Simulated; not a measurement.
# AlSe2, a composed functional: a self-consistent calculation at fixed positions

Program: an electronic-structure code (development build), plane waves with its own PAW datasets. The system is an isolated atom, molecule or cluster in a periodic box.

## Input

Lengths are in Å, energies in eV and positions fractional. Keys for the starting density, mixing and convergence are left out.

```yaml
crystal:
  lattice:
    - [8.029869, 0.0, 0.0]
    - [0.0, 8.762479, 0.0]
    - [0.0, 0.0, 8.862706]
  atoms:
    - { symbol: Al, position: [0.442241741, 0.598173036, 0.56923511] }
    - { symbol: Se, position: [0.438487885, 0.401826964, 0.602717247] }
    - { symbol: Se, position: [0.561512115, 0.55834166, 0.397282753] }
kpoints:
  mp_grid: { grid: [1, 1, 1], shift: [0.0, 0.0, 0.0] }
magnetization:
  spin_polarized: false
scf:
  occupations: { method: fermi_dirac }
  lower_state_search: "off"
hamiltonian:
  pseudopotentials: { kind: paw }
  xc: { exchange: r2scan, correlation: pbe }
basis:
  ecutwfc: 500
```

## Result

- Free energy: -11486.9795 eV per cell, -3828.9932 eV per atom (its zero depends on the PAW datasets)
- Energy extrapolated to zero smearing: -11486.8803 eV per cell
- Valence electrons: 35
- k-points at the start of the run: 1
- Spin: not polarised

Electrons near each atom are the smooth valence density's integral over a sphere (radii in Å: Al 1.40, Se 1.40). The spheres may overlap, only waves up to 11 Å⁻¹ are summed, and the values aren't ionic charges.

| Atom | Electrons |
|---|---|
| Al 1 | 4.54 |
| Se 2 | 15.40 |
| Se 3 | 15.33 |

Long-wave Fourier components of the smooth valence density, as its integral over the cell times exp(-iG·r), in electrons:

| h k l | d, Å | Re | Im |
|---|---|---|---|
| 0 0 1 | 8.863 | -26.5 | 0.98 |
| 0 1 0 | 8.762 | -28.6 | -2.03 |
| 1 0 0 | 8.030 | -30.0 | -0.79 |
| 0 1 1 | 6.231 | 29.4 | 1.96 |
| 0 1 -1 | 6.231 | 14.0 | 1.16 |
| 1 0 1 | 5.951 | 29.6 | -0.14 |
| 1 0 -1 | 5.951 | 16.1 | 1.32 |
| 1 1 0 | 5.920 | 20.0 | 1.81 |
| 1 -1 0 | 5.920 | 29.3 | -2.06 |
| 1 1 1 | 4.923 | -27.5 | -2.32 |
| 1 1 -1 | 4.923 | -2.77 | -0.42 |
| 1 -1 1 | 4.923 | -21.2 | 1.67 |
| 1 -1 -1 | 4.923 | -23.7 | 1.44 |
| 0 0 2 | 4.431 | 8.25 | -1.05 |

This state isn't known to be the ground state.
